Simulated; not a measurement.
# Ti2O4, HSE06: a self-consistent calculation at fixed positions

Program: an electronic-structure code (development build), plane waves with its own PAW datasets. The cell is strained, with displaced atoms. It was generated, and needn't be a real material.

## Input

Lengths are in Å, energies in eV and positions fractional. Keys for the starting density, mixing and convergence are left out.

```yaml
crystal:
  lattice:
    - [-1.82043677, 1.89981579, 4.85173322]
    - [1.89327547, -1.86764956, 4.86789957]
    - [1.87023718, 1.91744998, -4.8389479]
  atoms:
    - { symbol: Ti, position: [0.03175781, 0.00026932, 0.03233717], spin: 1.0 }
    - { symbol: Ti, position: [0.73871521, 0.2547938, 0.49904443], spin: 1.0 }
    - { symbol: O, position: [0.18183827, 0.21078511, 0.03671985] }
    - { symbol: O, position: [0.90064407, 0.43849503, 0.47817602] }
    - { symbol: O, position: [0.57601551, 0.07071015, 0.50756792] }
    - { symbol: O, position: [0.8070886, 0.82837754, 0.9948548] }
kpoints:
  mp_grid: { grid: [3, 3, 4], shift: [0, 0, 0] }
magnetization:
  spin_polarized: true
scf:
  occupations: { method: fermi_dirac }
hamiltonian:
  pseudopotentials: { kind: paw }
  xc: hse06
basis:
  ecutwfc: 420
```

## Result

The hybrid ran on the mesh above. Its free energy and density were then corrected to a 5×5×7 mesh, by adding the change that a PBE run showed between the two meshes.

- Free energy: -7273.1290 eV per cell, -1212.1882 eV per atom (its zero depends on the PAW datasets)
- Valence electrons: 48
- k-points at the start of the run: 19
- Spin: collinear, with every site's spin moment under 0.01 μB

Electrons near each atom are the smooth valence density's integral over a sphere (radii in Å: Ti 1.40, O 0.95). The spheres may overlap, only waves up to 11 Å⁻¹ are summed, and the values aren't ionic charges.

| Atom | Electrons |
|---|---|
| Ti 1 | 12.55 |
| Ti 2 | 12.47 |
| O 3 | 5.90 |
| O 4 | 5.88 |
| O 5 | 5.91 |
| O 6 | 5.90 |

Long-wave Fourier components of the smooth valence density, as its integral over the cell times exp(-iG·r), in electrons:

| h k l | d, Å | Re | Im |
|---|---|---|---|
| 1 1 -1 | 4.859 | 0.19 | -0.38 |
| 1 0 0 | 3.560 | 10.7 | 11.7 |
| 0 1 -1 | 3.545 | 13.1 | 12.6 |
| 0 1 0 | 3.526 | 11.1 | -12.4 |
| 1 0 -1 | 3.491 | 13.4 | -11.5 |
| 0 0 1 | 2.715 | -0.21 | -2.62 |
| 1 -1 0 | 2.645 | -0.08 | -1.46 |
| 2 1 -1 | 2.478 | -1.63 | 0.31 |
| 1 2 -1 | 2.473 | -1.74 | -0.76 |
| 1 2 -2 | 2.462 | -1.33 | 2.62 |
| 2 1 -2 | 2.437 | -2.08 | -2.76 |
| 2 2 -2 | 2.430 | 8.65 | 0.38 |
| 1 1 0 | 2.386 | 1.75 | -0.63 |
| 1 1 -2 | 2.355 | 2.28 | 1.16 |

This state isn't known to be the ground state. A hybrid can settle in a wrong state on a partly filled d or f shell, so these values are doubtful.
